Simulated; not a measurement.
# CaNi2Si2, r2SCAN: a self-consistent calculation at fixed positions

Program: an electronic-structure code (development build), plane waves with its own PAW datasets. The cell is a known structure type with other elements put in, at an estimated volume. It was generated, and needn't be a real material.

## Input

Lengths are in Å, energies in eV and positions fractional. Keys for the starting density, mixing and convergence are left out.

```yaml
crystal:
  lattice:
    - [2.023989, 3.505647, 0.0]
    - [-2.023989, 3.505647, 0.0]
    - [0.0, 0.0, 7.0031]
  atoms:
    - { symbol: Ca, position: [0.0, 0.0, 0.0] }
    - { symbol: Ni, position: [0.3333, 0.3334, 0.63] }
    - { symbol: Ni, position: [0.6667, 0.6666, 0.37] }
    - { symbol: Si, position: [0.3333, 0.3334, 0.27] }
    - { symbol: Si, position: [0.6667, 0.6666, 0.73] }
kpoints:
  mp_grid: { grid: [5, 5, 3], shift: [0.0, 0.0, 0.5] }
magnetization:
  spin_polarized: false
scf:
  occupations: { method: fermi_dirac, width: 0.0267 }
  lower_state_search: "off"
hamiltonian:
  pseudopotentials: { kind: paw }
  xc: r2scan
basis:
  ecutwfc: 500
```

## Result

- Free energy: -14791.0736 eV per cell, -2958.2147 eV per atom (its zero depends on the PAW datasets)
- Energy extrapolated to zero smearing: -14791.0687 eV per cell
- Valence electrons: 54
- k-points at the start of the run: 24
- Spin: not polarised

Electrons near each atom are the smooth valence density's integral over a sphere (radii in Å: Ca 1.40, Ni 1.38, Si 1.40). The spheres may overlap, only waves up to 11 Å⁻¹ are summed, and the values aren't ionic charges.

| Atom | Electrons |
|---|---|
| Ca 1 | 8.43 |
| Ni 2 | 17.50 |
| Ni 3 | 17.50 |
| Si 4 | 3.29 |
| Si 5 | 3.29 |

Long-wave Fourier components of the smooth valence density, as its integral over the cell times exp(-iG·r), in electrons:

| h k l | d, Å | Re | Im |
|---|---|---|---|
| 0 0 1 | 7.003 | -15.4 | 0.00 |
| 0 1 0 | 3.506 | -9.81 | 0.00 |
| 1 0 0 | 3.506 | -9.79 | 0.00 |
| 1 1 0 | 3.506 | -9.79 | 0.00 |
| 0 0 2 | 3.502 | 1.40 | 0.00 |
| 0 1 1 | 3.135 | 30.9 | 0.00 |
| 0 1 -1 | 3.135 | -0.16 | 0.00 |
| 1 0 1 | 3.135 | 30.9 | 0.00 |
| 1 0 -1 | 3.135 | -0.17 | 0.00 |
| 1 1 1 | 3.135 | -0.17 | 0.00 |
| 1 1 -1 | 3.135 | 30.9 | 0.00 |
| 0 1 2 | 2.477 | -15.0 | 0.00 |
| 0 1 -2 | 2.477 | 26.9 | 0.00 |
| 1 0 2 | 2.477 | -15.0 | 0.00 |

This state isn't known to be the ground state.
